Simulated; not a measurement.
# NCoLu3, r2SCAN0: a self-consistent calculation at fixed positions

Program: an electronic-structure code (development build), plane waves with its own PAW datasets. The cell is a known structure type with other elements put in, at an estimated volume. It was generated, and needn't be a real material.

## Input

Lengths are in Å, energies in eV and positions fractional. Keys for the starting density, mixing and convergence are left out.

```yaml
crystal:
  lattice:
    - [4.720111, 0.0, 0.0]
    - [0.0, 4.720111, 0.0]
    - [0.0, 0.0, 4.720111]
  atoms:
    - { symbol: "N", position: [0.0, 0.0, 0.0] }
    - { symbol: Co, position: [0.5, 0.5, 0.5], spin: 3.0 }
    - { symbol: Lu, position: [0.0, 0.5, 0.5] }
    - { symbol: Lu, position: [0.5, 0.0, 0.5] }
    - { symbol: Lu, position: [0.5, 0.5, 0.0] }
kpoints:
  mp_grid: { grid: [4, 4, 4], shift: [0, 0, 0] }
magnetization:
  spin_polarized: true
scf:
  occupations: { method: fermi_dirac }
hamiltonian:
  pseudopotentials: { kind: paw }
  xc: r2scan0
basis:
  ecutwfc: 500
```

## Result

- Free energy: -49724.8777 eV per cell, -9944.9755 eV per atom (its zero depends on the PAW datasets)
- Energy extrapolated to zero smearing: -49724.8658 eV per cell
- Valence electrons: 97
- k-points at the start of the run: 10
- Spin: collinear
- Total spin moment of the cell: about -0.2 μB

Electrons near each atom are the smooth valence density's integral over a sphere (radii in Å: N 1.02, Co 1.39, Lu 1.40). The spheres may overlap, only waves up to 11 Å⁻¹ are summed, and the values aren't ionic charges. The spin moments are the program's own, from other spheres that don't overlap.

| Atom | Electrons | Spin moment, μB |
|---|---|---|
| N 1 | 4.29 | 0.01 |
| Co 2 | 17.91 | 0.07 |
| Lu 3 | 23.07 | -0.02 |
| Lu 4 | 23.07 | -0.02 |
| Lu 5 | 23.07 | -0.02 |

Long-wave Fourier components of the smooth valence density, as its integral over the cell times exp(-iG·r), in electrons:

| h k l | d, Å | Re | Im |
|---|---|---|---|
| 0 0 1 | 4.720 | -31.7 | 0.00 |
| 0 1 0 | 4.720 | -31.7 | 0.00 |
| 1 0 0 | 4.720 | -31.7 | 0.00 |
| 0 1 1 | 3.338 | -0.81 | 0.00 |
| 0 1 -1 | 3.338 | -0.81 | 0.00 |
| 1 0 1 | 3.338 | -0.81 | 0.00 |
| 1 0 -1 | 3.338 | -0.81 | 0.00 |
| 1 1 0 | 3.338 | -0.81 | 0.00 |
| 1 -1 0 | 3.338 | -0.81 | 0.00 |
| 1 1 1 | 2.725 | 39.6 | 0.00 |
| 1 1 -1 | 2.725 | 39.6 | 0.00 |
| 1 -1 1 | 2.725 | 39.6 | 0.00 |
| 1 -1 -1 | 2.725 | 39.6 | 0.00 |
| 0 0 2 | 2.360 | 57.2 | 0.00 |

This state isn't known to be the ground state. A hybrid can settle in a wrong state on a partly filled d or f shell, so these values are doubtful.
